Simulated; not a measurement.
# TbB2Ru3, PBE: a self-consistent calculation at fixed positions

Program: an electronic-structure code (development build), plane waves with its own PAW datasets. The cell is a known structure type with other elements put in, then strained and with its atoms displaced. It was generated, and needn't be a real material.

## Input

Lengths are in Å, energies in eV and positions fractional. Keys for the starting density, mixing and convergence are left out.

```yaml
crystal:
  lattice:
    - [5.655576, 0.013334, 0.017652]
    - [-2.816241, 4.879645, -0.013424]
    - [0.009752, -0.002933, 3.102982]
  atoms:
    - { symbol: Tb, position: [0.007838, 0.007799, 0.010158] }
    - { symbol: B, position: [0.335703, 0.672544, 0.99911] }
    - { symbol: B, position: [0.668452, 0.33191, 0.987632] }
    - { symbol: Ru, position: [0.50108, 0.998668, 0.487689] }
    - { symbol: Ru, position: [0.501507, 0.505924, 0.493143] }
    - { symbol: Ru, position: [0.997475, 0.503496, 0.496105] }
kpoints:
  mp_grid: { grid: [4, 4, 6], shift: [0.5, 0.5, 0.5] }
magnetization:
  spin_polarized: false
scf:
  occupations: { method: fermi_dirac }
  lower_state_search: "off"
hamiltonian:
  pseudopotentials: { kind: paw }
  xc: pbe
basis:
  ecutwfc: 420
```

## Result

- Free energy: -27888.8924 eV per cell, -4648.1487 eV per atom (its zero depends on the PAW datasets)
- Energy extrapolated to zero smearing: -27888.4653 eV per cell
- Valence electrons: 73
- k-points at the start of the run: 48
- Spin: not polarised

Electrons near each atom are the smooth valence density's integral over a sphere (radii in Å: Tb 1.40, B 1.15, Ru 1.40). The spheres may overlap, only waves up to 11 Å⁻¹ are summed, and the values aren't ionic charges.

| Atom | Electrons |
|---|---|
| Tb 1 | 16.87 |
| B 2 | 2.96 |
| B 3 | 2.94 |
| Ru 4 | 15.31 |
| Ru 5 | 15.27 |
| Ru 6 | 15.28 |

Long-wave Fourier components of the smooth valence density, as its integral over the cell times exp(-iG·r), in electrons:

| h k l | d, Å | Re | Im |
|---|---|---|---|
| 1 0 0 | 4.905 | 0.00 | -0.31 |
| 0 1 0 | 4.886 | 0.11 | 0.16 |
| 1 -1 0 | 4.885 | -0.05 | 0.06 |
| 0 0 1 | 3.103 | -15.0 | -2.09 |
| 1 1 0 | 2.829 | 4.20 | -1.55 |
| 2 -1 0 | 2.828 | 4.26 | -1.45 |
| 1 -2 0 | 2.817 | 4.23 | 0.73 |
| 1 0 1 | 2.628 | 17.6 | -0.67 |
| 1 -1 1 | 2.627 | 17.7 | -0.26 |
| 0 1 -1 | 2.622 | 17.7 | -0.26 |
| 0 1 1 | 2.617 | 17.8 | -1.85 |
| 1 0 -1 | 2.617 | 17.7 | -0.87 |
| 1 -1 -1 | 2.612 | 17.5 | 0.17 |
| 2 0 0 | 2.453 | 31.9 | -0.91 |

This state isn't known to be the ground state.
